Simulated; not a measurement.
# SnS3Ru, a composed functional: a self-consistent calculation at fixed positions

Program: an electronic-structure code (development build), plane waves with its own PAW datasets. The cell is a known structure type with other elements put in, at an estimated volume. It was generated, and needn't be a real material.

## Input

Lengths are in Å, energies in eV and positions fractional. Keys for the starting density, mixing and convergence are left out.

```yaml
crystal:
  lattice:
    - [4.534718, 0.0, 0.0]
    - [0.0, 4.534718, 0.0]
    - [0.0, 0.0, 4.534718]
  atoms:
    - { symbol: Sn, position: [0.0, 0.0, 0.0], spin: 0.0 }
    - { symbol: S, position: [0.0, 0.5, 0.5], spin: 0.0 }
    - { symbol: S, position: [0.5, 0.0, 0.5], spin: 0.0 }
    - { symbol: S, position: [0.5, 0.5, 0.0], spin: 0.0 }
    - { symbol: Ru, position: [0.5, 0.5, 0.5], spin: 2.0 }
kpoints:
  mp_grid: { grid: [4, 4, 4], shift: [0, 0, 0] }
magnetization:
  spin_polarized: true
scf:
  occupations: { method: fermi_dirac }
hamiltonian:
  pseudopotentials: { kind: paw }
  xc:
    exchange: pbe
    correlation: pbe
    exx: { coeff: 0.355, omega: 0.28 }
basis:
  ecutwfc: 420
```

## Result

- Free energy: -14618.3750 eV per cell, -2923.6750 eV per atom (its zero depends on the PAW datasets)
- Energy extrapolated to zero smearing: -14618.3489 eV per cell
- Valence electrons: 48
- k-points at the start of the run: 10
- Spin: collinear
- Total spin moment of the cell: about 3.2 μB

Electrons near each atom are the smooth valence density's integral over a sphere (radii in Å: Sn 1.40, S 1.32, Ru 1.40). The spheres may overlap, only waves up to 11 Å⁻¹ are summed, and the values aren't ionic charges. The spin moments are the program's own, from other spheres that don't overlap.

| Atom | Electrons | Spin moment, μB |
|---|---|---|
| Sn 1 | 11.80 | 0.04 |
| S 2 | 5.54 | 0.25 |
| S 3 | 5.54 | 0.25 |
| S 4 | 5.54 | 0.25 |
| Ru 5 | 15.68 | 1.71 |

Long-wave Fourier components of the smooth valence density, as its integral over the cell times exp(-iG·r), in electrons:

| h k l | d, Å | Re | Im |
|---|---|---|---|
| 0 0 1 | 4.535 | -6.20 | 0.00 |
| 0 1 0 | 4.535 | -6.20 | 0.00 |
| 1 0 0 | 4.535 | -6.20 | 0.00 |
| 0 1 1 | 3.207 | 15.6 | 0.00 |
| 0 1 -1 | 3.207 | 15.6 | 0.00 |
| 1 0 1 | 3.207 | 15.6 | 0.00 |
| 1 0 -1 | 3.207 | 15.6 | 0.00 |
| 1 1 0 | 3.207 | 15.6 | 0.00 |
| 1 -1 0 | 3.207 | 15.6 | 0.00 |
| 1 1 1 | 2.618 | 4.74 | 0.00 |
| 1 1 -1 | 2.618 | 4.74 | 0.00 |
| 1 -1 1 | 2.618 | 4.74 | 0.00 |
| 1 -1 -1 | 2.618 | 4.74 | 0.00 |
| 0 0 2 | 2.267 | 17.1 | 0.00 |

This state isn't known to be the ground state.
